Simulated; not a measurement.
# YbP2Ni2, PBE: a self-consistent calculation at fixed positions

Program: an electronic-structure code (development build), plane waves with its own PAW datasets. The cell is a slab in vacuum. It was generated, and needn't be a real material.

## Input

Lengths are in Å, energies in eV and positions fractional. Keys for the starting density, mixing and convergence are left out.

```yaml
crystal:
  lattice:
    - [3.908393, 0.0, 0.0]
    - [0.064869, 3.867679, 0.0]
    - [0.0, 0.0, 20.37583304]
  atoms:
    - { symbol: Yb, position: [0.475833, 0.439179, 0.58283914] }
    - { symbol: P, position: [0.45121, 0.436101, 0.41716086] }
    - { symbol: P, position: [0.964971, 0.908461, 0.52184928] }
    - { symbol: Ni, position: [0.963739, 0.397469, 0.47778948] }
    - { symbol: Ni, position: [0.464998, 0.877651, 0.46929153] }
kpoints:
  mp_grid: { grid: [5, 5, 1], shift: [0.0, 0.0, 0.0] }
magnetization:
  spin_polarized: true
scf:
  occupations: { method: fermi_dirac }
hamiltonian:
  pseudopotentials: { kind: paw }
  xc: pbe
efield:
  axis: 3
  dipole_correction: true
  amplitude: 0.07
basis:
  ecutwfc: 420
```

## Result

- Free energy: -26987.3977 eV per cell, -5397.4795 eV per atom (its zero depends on the PAW datasets)
- Energy extrapolated to zero smearing: -26987.3048 eV per cell
- Valence electrons: 70
- k-points at the start of the run: 13
- Spin: collinear, with every site's spin moment under 0.01 μB

Electrons near each atom are the smooth valence density's integral over a sphere (radii in Å: Yb 1.40, P 1.39, Ni 1.38). The spheres may overlap, only waves up to 11 Å⁻¹ are summed, and the values aren't ionic charges.

| Atom | Electrons |
|---|---|
| Yb 1 | 22.05 |
| P 2 | 4.79 |
| P 3 | 5.18 |
| Ni 4 | 18.27 |
| Ni 5 | 18.29 |

Long-wave Fourier components of the smooth valence density, as its integral over the cell times exp(-iG·r), in electrons:

| h k l | d, Å | Re | Im |
|---|---|---|---|
| 0 0 1 | 20.376 | -64.9 | 4.07 |
| 0 0 2 | 10.188 | 51.4 | -5.65 |
| 0 0 3 | 6.792 | -33.7 | 3.31 |
| 0 0 4 | 5.094 | 16.7 | 2.98 |
| 0 0 5 | 4.075 | -3.88 | -12.0 |
| 1 0 0 | 3.908 | -18.3 | -2.91 |
| 0 1 0 | 3.868 | -18.6 | -5.01 |
| 1 0 1 | 3.838 | 16.1 | -4.28 |
| 1 0 -1 | 3.838 | 14.6 | 9.06 |
| 0 1 1 | 3.800 | 19.5 | -3.31 |
| 0 1 -1 | 3.800 | 12.6 | 11.5 |
| 1 0 2 | 3.649 | -8.77 | 10.2 |
| 1 0 -2 | 3.649 | -6.22 | -12.3 |
| 0 1 2 | 3.616 | -15.2 | 11.1 |

This state isn't known to be the ground state.
